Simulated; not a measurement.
# Ba2YO6Re, a composed functional: a self-consistent calculation at fixed positions

Program: an electronic-structure code (development build), plane waves with its own PAW datasets. The cell is a slab in vacuum. It was generated, and needn't be a real material.

## Input

Lengths are in Å, energies in eV and positions fractional. Keys for the starting density, mixing and convergence are left out.

```yaml
crystal:
  lattice:
    - [6.086664, 0.0, 0.0]
    - [2.99818, -4.951709, 0.0]
    - [0.0, 0.0, 20.92648721]
  atoms:
    - { symbol: Ba, position: [0.284875, 0.323601, 0.4061838] }
    - { symbol: Ba, position: [0.953486, 0.933774, 0.52853991] }
    - { symbol: "Y", position: [0.612768, 0.667539, 0.477613] }
    - { symbol: O, position: [0.281554, 0.811315, 0.42943165] }
    - { symbol: O, position: [0.824605, 0.226414, 0.42372547] }
    - { symbol: O, position: [0.970111, 0.412258, 0.53918784] }
    - { symbol: O, position: [0.454261, 0.9566, 0.54461654] }
    - { symbol: O, position: [0.43143, 0.487421, 0.52928631] }
    - { symbol: O, position: [0.802923, 0.785197, 0.42692193] }
    - { symbol: Re, position: [0.249916, 0.34193, 0.59381621] }
kpoints:
  mp_grid: { grid: [4, 4, 1], shift: [0.0, 0.5, 0.0] }
magnetization:
  spin_polarized: false
scf:
  occupations: { method: fermi_dirac }
  lower_state_search: "off"
hamiltonian:
  pseudopotentials: { kind: paw }
  xc: { exchange: pbe, correlation: none }
efield:
  axis: 3
  dipole_correction: true
basis:
  ecutwfc: 420
```

## Result

- Free energy: -29630.8224 eV per cell, -2963.0822 eV per atom (its zero depends on the PAW datasets)
- Energy extrapolated to zero smearing: -29630.5779 eV per cell
- Valence electrons: 82
- k-points at the start of the run: 8
- Spin: not polarised

Electrons near each atom are the smooth valence density's integral over a sphere (radii in Å: Ba 1.40, Y 1.40, O 0.95, Re 1.40). The spheres may overlap, only waves up to 11 Å⁻¹ are summed, and the values aren't ionic charges.

| Atom | Electrons |
|---|---|
| Ba 1 | 7.28 |
| Ba 2 | 7.41 |
| Y 3 | 9.78 |
| O 4 | 5.57 |
| O 5 | 5.39 |
| O 6 | 5.63 |
| O 7 | 5.60 |
| O 8 | 5.56 |
| O 9 | 5.63 |
| Re 10 | 13.35 |

Long-wave Fourier components of the smooth valence density, as its integral over the cell times exp(-iG·r), in electrons:

| h k l | d, Å | Re | Im |
|---|---|---|---|
| 0 0 1 | 20.927 | -74.1 | -0.77 |
| 0 0 2 | 10.463 | 53.4 | 1.20 |
| 0 0 3 | 6.976 | -27.4 | -0.81 |
| 0 0 4 | 5.232 | 3.93 | -0.76 |
| 1 0 0 | 5.207 | -2.96 | -8.95 |
| 1 1 0 | 5.164 | -10.1 | 0.82 |
| 1 0 1 | 5.053 | 9.51 | 6.49 |
| 1 0 -1 | 5.053 | -3.43 | 6.31 |
| 1 1 1 | 5.014 | 5.16 | -4.90 |
| 1 1 -1 | 5.014 | 10.7 | 6.08 |
| 0 1 0 | 4.952 | -7.89 | -2.26 |
| 0 1 1 | 4.819 | 12.0 | -2.74 |
| 0 1 -1 | 4.819 | 1.50 | 3.22 |
| 1 0 2 | 4.661 | -14.2 | -0.20 |

This state isn't known to be the ground state.
